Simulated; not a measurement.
# KCeO2, PBE: a self-consistent calculation at fixed positions

Program: an electronic-structure code (development build), plane waves with its own PAW datasets. The cell is a crystal's, with a point defect. It was generated, and needn't be a real material.

## Input

Lengths are in Å, energies in eV and positions fractional. Keys for the starting density, mixing and convergence are left out.

```yaml
crystal:
  lattice:
    - [3.620127, 0.017638, -0.026962]
    - [-1.794788, 3.169782, 0.008281]
    - [-1.850419, 1.040593, 6.259245]
  atoms:
    - { symbol: K, position: [0.996631, 0.010484, 0.00489] }
    - { symbol: Ce, position: [0.506826, 0.493049, 0.497756] }
    - { symbol: O, position: [0.22058, 0.759623, 0.720073] }
    - { symbol: O, position: [0.748234, 0.223263, 0.27841] }
kpoints:
  mp_grid: { grid: [6, 6, 3], shift: [0.0, 0.5, 0.0] }
magnetization:
  spin_polarized: false
scf:
  occupations: { method: fermi_dirac, width: 0.0768 }
  lower_state_search: "off"
hamiltonian:
  pseudopotentials: { kind: paw }
  xc: pbe
basis:
  ecutwfc: 420
```

## Result

- Free energy: -9253.1527 eV per cell, -2313.2882 eV per atom (its zero depends on the PAW datasets)
- Energy extrapolated to zero smearing: -9253.0726 eV per cell
- Valence electrons: 33
- k-points at the start of the run: 54
- Spin: not polarised

Electrons near each atom are the smooth valence density's integral over a sphere (radii in Å: K 1.40, Ce 1.40, O 0.95). The spheres may overlap, only waves up to 11 Å⁻¹ are summed, and the values aren't ionic charges.

| Atom | Electrons |
|---|---|
| K 1 | 7.92 |
| Ce 2 | 9.33 |
| O 3 | 5.59 |
| O 4 | 5.60 |

Long-wave Fourier components of the smooth valence density, as its integral over the cell times exp(-iG·r), in electrons:

| h k l | d, Å | Re | Im |
|---|---|---|---|
| 0 0 1 | 6.247 | -3.78 | -0.37 |
| 0 1 0 | 3.135 | 1.43 | -0.51 |
| 0 0 2 | 3.123 | 1.46 | -0.26 |
| 1 0 0 | 3.107 | 1.20 | 0.41 |
| 1 -1 -1 | 3.095 | 0.21 | 1.10 |
| 0 1 1 | 3.007 | 0.58 | -0.76 |
| 1 0 -1 | 3.006 | 0.64 | -0.85 |
| 1 -1 0 | 2.961 | 0.64 | -0.35 |
| 0 1 -1 | 2.634 | 16.0 | 0.34 |
| 1 -1 -2 | 2.618 | 16.1 | 0.53 |
| 1 0 1 | 2.602 | 15.8 | 0.68 |
| 1 0 -2 | 2.433 | 3.08 | 0.74 |
| 0 1 2 | 2.420 | 2.87 | -0.60 |
| 1 -1 1 | 2.390 | 3.84 | 0.58 |

This state isn't known to be the ground state.
